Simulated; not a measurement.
# NiSnTi, PBE: a self-consistent calculation at fixed positions

Program: an electronic-structure code (development build), plane waves with its own PAW datasets. The cell is strained, with displaced atoms. It was generated, and needn't be a real material.

## Input

Lengths are in Å, energies in eV and positions fractional. Keys for the starting density, mixing and convergence are left out.

```yaml
crystal:
  lattice:
    - [0.100441, 3.002366, 3.154374]
    - [2.980819, 0.132692, 3.122123]
    - [2.866686, 2.855983, 0.246824]
  atoms:
    - { symbol: Ni, position: [0.546952, 0.493241, 0.480252] }
    - { symbol: Sn, position: [0.270627, 0.256732, 0.237114] }
    - { symbol: Ti, position: [0.021125, 0.008113, 0.968048] }
kpoints:
  mp_grid: { grid: [5, 5, 6], shift: [0.0, 0.5, 0.5] }
magnetization:
  spin_polarized: false
scf:
  occupations: { method: gaussian, width: 0.0502 }
  lower_state_search: "off"
hamiltonian:
  pseudopotentials: { kind: paw }
  xc: pbe
basis:
  ecutwfc: 420
```

## Result

- Free energy: -14362.1647 eV per cell, -4787.3882 eV per atom (its zero depends on the PAW datasets)
- Energy extrapolated to zero smearing: -14362.1635 eV per cell
- Valence electrons: 44
- k-points at the start of the run: 75
- Spin: not polarised

Electrons near each atom are the smooth valence density's integral over a sphere (radii in Å: Ni 1.38, Sn 1.40, Ti 1.40). The spheres may overlap, only waves up to 11 Å⁻¹ are summed, and the values aren't ionic charges.

| Atom | Electrons |
|---|---|
| Ni 1 | 17.85 |
| Sn 2 | 13.00 |
| Ti 3 | 11.16 |

Long-wave Fourier components of the smooth valence density, as the integral over the cell of the density times exp(-iG·r), in electrons:

| h k l | d, Å | Re | Im |
|---|---|---|---|
| 1 1 1 | 3.542 | -5.46 | 11.3 |
| 1 0 0 | 3.390 | -7.04 | -5.78 |
| 0 1 0 | 3.341 | -6.80 | -9.91 |
| 0 0 1 | 3.173 | -5.79 | -8.66 |
| 1 1 0 | 2.998 | 12.3 | -3.33 |
| 0 1 1 | 2.868 | 12.2 | 2.98 |
| 1 0 1 | 2.853 | 12.2 | -1.39 |
| 2 1 1 | 2.173 | 21.2 | -6.50 |
| 1 2 1 | 2.153 | 22.1 | -1.92 |
| 1 -1 0 | 2.033 | 20.2 | -4.37 |
| 1 1 2 | 2.013 | 20.5 | 0.91 |
| 1 0 -1 | 2.001 | 19.2 | -6.88 |
| 0 1 -1 | 1.975 | 19.9 | -2.62 |
| 2 2 1 | 1.881 | -5.96 | -1.61 |

This state isn't known to be the ground state. Spin polarisation was switched off, and a magnetic state may lie much lower.
